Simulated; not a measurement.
# Cs2Er2Cd2Te6, PBE: a self-consistent calculation at fixed positions

Program: an electronic-structure code (development build), plane waves with its own PAW datasets. The cell is a slab in vacuum. It was generated, and needn't be a real material.

## Input

Lengths are in Å, energies in eV and positions fractional. Keys for the starting density, mixing and convergence are left out.

```yaml
crystal:
  lattice:
    - [8.761927, 0.0, 0.0]
    - [0.565084, 12.301734, 0.0]
    - [0.0, 0.0, 14.317451]
  atoms:
    - { symbol: Cs, position: [0.501208, 0.748198, 0.028098] }
    - { symbol: Cs, position: [0.584947, 0.263697, 0.180667] }
    - { symbol: Er, position: [0.121756, 0.497024, 0.261625] }
    - { symbol: Er, position: [0.116883, 0.00971, 0.263601] }
    - { symbol: Cd, position: [0.130892, 0.252014, 0.089344] }
    - { symbol: Cd, position: [0.964369, 0.754099, 0.114945] }
    - { symbol: Te, position: [0.997281, 0.26391, 0.277465] }
    - { symbol: Te, position: [0.221335, 0.764052, 0.243391] }
    - { symbol: Te, position: [0.273084, 0.461243, 0.075876] }
    - { symbol: Te, position: [0.809111, 0.966671, 0.144759] }
    - { symbol: Te, position: [0.831073, 0.535438, 0.147618] }
    - { symbol: Te, position: [0.272084, 0.049847, 0.060858] }
kpoints:
  mp_grid: { grid: [2, 2, 1], shift: [0.0, 0.5, 0.0] }
magnetization:
  spin_polarized: false
scf:
  occupations: { method: fermi_dirac }
  lower_state_search: "off"
hamiltonian:
  pseudopotentials: { kind: paw }
  xc: pbe
basis:
  ecutwfc: 420
```

## Result

- Free energy: -93909.3791 eV per cell, -7825.7816 eV per atom (its zero depends on the PAW datasets)
- Energy extrapolated to zero smearing: -93908.6764 eV per cell
- Valence electrons: 198
- k-points at the start of the run: 2
- Spin: not polarised

Electrons near each atom are the smooth valence density's integral over a sphere (radii in Å: Cs 1.40, Er 1.40, Cd 1.40, Te 1.40). The spheres may overlap, only waves up to 11 Å⁻¹ are summed, and the values aren't ionic charges.

| Atom | Electrons |
|---|---|
| Cs 1 | 6.67 |
| Cs 2 | 6.67 |
| Er 3 | 19.90 |
| Er 4 | 19.84 |
| Cd 5 | 18.63 |
| Cd 6 | 18.58 |
| Te 7 | 14.12 |
| Te 8 | 14.10 |
| Te 9 | 14.08 |
| Te 10 | 14.03 |
| Te 11 | 14.04 |
| Te 12 | 14.06 |

Long-wave Fourier components of the smooth valence density, as its integral over the cell times exp(-iG·r), in electrons:

| h k l | d, Å | Re | Im |
|---|---|---|---|
| 0 0 1 | 14.318 | 85.2 | -144 |
| 0 1 0 | 12.302 | -0.79 | -3.58 |
| 0 1 1 | 9.331 | -2.27 | 4.07 |
| 0 1 -1 | 9.331 | 3.07 | 0.17 |
| 1 0 0 | 8.753 | 73.4 | -50.7 |
| 1 0 1 | 7.468 | -19.9 | -81.9 |
| 1 0 -1 | 7.468 | 47.1 | 50.4 |
| 1 1 0 | 7.292 | -15.6 | -4.61 |
| 0 0 2 | 7.159 | -44.0 | -82.8 |
| 1 -1 0 | 6.982 | 12.8 | 5.17 |
| 1 1 1 | 6.497 | -23.1 | 6.75 |
| 1 1 -1 | 6.497 | -22.9 | 2.33 |
| 1 -1 1 | 6.276 | 24.0 | -3.30 |
| 1 -1 -1 | 6.276 | 20.1 | -3.42 |

This state isn't known to be the ground state.
